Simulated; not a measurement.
# Ca2Bi4, PBE with spin-orbit coupling: a self-consistent calculation at fixed positions

Program: an electronic-structure code (development build), plane waves with its own PAW datasets. The cell matches entry 7226121 of the Crystallography Open Database, at 0.999 times its volume per atom.

## Input

Lengths are in Å, energies in eV and positions fractional. Keys for the starting density, mixing and convergence are left out.

```yaml
crystal:
  lattice:
    - [2.34761521, 8.53128465, 0.0]
    - [2.34761521, -8.53128465, 0.0]
    - [0.0, 0.0, -4.61096218]
  atoms:
    - { symbol: Ca, position: [0.0974, 0.9026, 0.75] }
    - { symbol: Ca, position: [0.9026, 0.0974, 0.25] }
    - { symbol: Bi, position: [0.4342, 0.5658, 0.75] }
    - { symbol: Bi, position: [0.5658, 0.4342, 0.25] }
    - { symbol: Bi, position: [0.7449, 0.2551, 0.75] }
    - { symbol: Bi, position: [0.2551, 0.7449, 0.25] }
kpoints:
  mp_grid: { grid: [4, 4, 4], shift: [0.0, 0.0, 0.5] }
magnetization:
  noncollinear: true
  spin_orbit: true
scf:
  occupations: { method: fermi_dirac, width: 0.0381 }
hamiltonian:
  pseudopotentials: { kind: paw_fr }
  xc: pbe
basis:
  ecutwfc: 420
```

## Result

- Free energy: -53390.7183 eV per cell, -8898.4531 eV per atom (its zero depends on the PAW datasets)
- Energy extrapolated to zero smearing: -53390.7141 eV per cell
- Valence electrons: 80
- k-points at the start of the run: 14
- Spin: spinor wavefunctions, with every site's spin moment under 0.01 μB

Electrons near each atom are the smooth valence density's integral over a sphere (radii in Å: Ca 1.40, Bi 1.40). The spheres may overlap, only waves up to 11 Å⁻¹ are summed, and the values aren't ionic charges.

| Atom | Electrons |
|---|---|
| Ca 1 | 8.41 |
| Ca 2 | 8.41 |
| Bi 3 | 12.92 |
| Bi 4 | 12.92 |
| Bi 5 | 12.89 |
| Bi 6 | 12.89 |

Long-wave Fourier components of the smooth valence density, as the integral over the cell of the density times exp(-iG·r), in electrons:

| h k l | d, Å | Re | Im |
|---|---|---|---|
| 1 -1 0 | 8.531 | -2.66 | 0.00 |
| 0 1 0 | 4.527 | -8.96 | 0.00 |
| 1 0 0 | 4.527 | -8.96 | 0.00 |
| 2 -2 0 | 4.266 | 8.41 | 0.00 |
| 1 -1 1 | 4.056 | -0.93 | 0.00 |
| 1 -1 -1 | 4.056 | 0.93 | 0.00 |
| 1 -2 0 | 3.621 | -7.69 | 0.00 |
| 2 -1 0 | 3.621 | -7.69 | 0.00 |
| 0 1 1 | 3.230 | 3.49 | 0.00 |
| 0 1 -1 | 3.230 | -3.49 | 0.00 |
| 1 0 1 | 3.230 | -3.49 | 0.00 |
| 1 0 -1 | 3.230 | 3.49 | 0.00 |
| 2 -2 1 | 3.131 | -11.3 | 0.00 |
| 2 -2 -1 | 3.131 | 11.3 | 0.00 |

This state isn't known to be the ground state.
